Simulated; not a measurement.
# Mn2K2P2Cu2As2Mg2, a composed functional: a self-consistent calculation at fixed positions

Program: an electronic-structure code (development build), plane waves with its own PAW datasets. The cell is a stack of two films. It was generated, and needn't be a real material.

## Input

Lengths are in Å, energies in eV and positions fractional. Keys for the starting density, mixing and convergence are left out.

```yaml
crystal:
  lattice:
    - [4.152939, 0.031976, -0.036387]
    - [-0.031976, -4.188962, -0.01882]
    - [-0.12643, 0.065391, 14.240894]
  atoms:
    - { symbol: Mn, position: [0.11251, 0.73688, 0.055893] }
    - { symbol: Mn, position: [0.542093, 0.24824, 0.047714] }
    - { symbol: K, position: [0.102525, 0.301393, 0.439875] }
    - { symbol: K, position: [0.5576, 0.831631, 0.264665] }
    - { symbol: P, position: [0.036399, 0.303328, 0.156998] }
    - { symbol: P, position: [0.531329, 0.789528, 0.50619] }
    - { symbol: Cu, position: [0.037216, 0.57699, 0.801052] }
    - { symbol: Cu, position: [0.562319, 0.087328, 0.798921] }
    - { symbol: As, position: [0.047533, 0.126011, 0.656995] }
    - { symbol: As, position: [0.509148, 0.631163, 0.929006] }
    - { symbol: Mg, position: [0.022951, 0.081496, 0.895214] }
    - { symbol: Mg, position: [0.586191, 0.550057, 0.683135] }
kpoints:
  mp_grid: { grid: [4, 4, 2], shift: [0.0, 0.0, 0.5] }
magnetization:
  spin_polarized: false
scf:
  occupations: { method: gaussian, width: 0.0491 }
  lower_state_search: "off"
hamiltonian:
  pseudopotentials: { kind: paw }
  xc: { exchange: { slater: 0.57, rpw86: 0.43 }, correlation: pbesol }
basis:
  ecutwfc: 420
```

## Result

- Free energy: -38838.1117 eV per cell, -3236.5093 eV per atom (its zero depends on the PAW datasets)
- Energy extrapolated to zero smearing: -38838.1022 eV per cell
- Valence electrons: 146
- k-points at the start of the run: 16
- Spin: not polarised

Electrons near each atom are the smooth valence density's integral over a sphere (radii in Å: Mn 1.40, K 1.40, P 1.39, Cu 1.40, As 1.40, Mg 1.40). The spheres may overlap, only waves up to 11 Å⁻¹ are summed, and the values aren't ionic charges.

| Atom | Electrons |
|---|---|
| Mn 1 | 14.36 |
| Mn 2 | 14.35 |
| K 3 | 7.93 |
| K 4 | 7.85 |
| P 5 | 4.38 |
| P 6 | 4.15 |
| Cu 7 | 18.54 |
| Cu 8 | 18.52 |
| As 9 | 13.78 |
| As 10 | 14.14 |
| Mg 11 | 9.27 |
| Mg 12 | 9.06 |

Long-wave Fourier components of the smooth valence density, as its integral over the cell times exp(-iG·r), in electrons:

| h k l | d, Å | Re | Im |
|---|---|---|---|
| 0 0 1 | 14.239 | 37.3 | 44.1 |
| 0 0 2 | 7.119 | -6.83 | 6.88 |
| 0 0 3 | 4.746 | -1.15 | -21.2 |
| 0 1 0 | 4.189 | -0.89 | -2.56 |
| 1 0 0 | 4.152 | -2.06 | -3.76 |
| 0 1 -1 | 4.028 | -9.79 | 9.44 |
| 0 1 1 | 4.008 | 1.82 | 7.74 |
| 1 0 -1 | 4.005 | -5.21 | -6.86 |
| 1 0 1 | 3.967 | -13.8 | 4.08 |
| 0 1 -2 | 3.625 | 1.15 | 1.49 |
| 1 0 -2 | 3.615 | -0.12 | -5.63 |
| 0 1 2 | 3.595 | -11.0 | -1.07 |
| 0 0 4 | 3.560 | 4.74 | -16.2 |
| 1 0 2 | 3.559 | -4.85 | -14.9 |

This state isn't known to be the ground state.
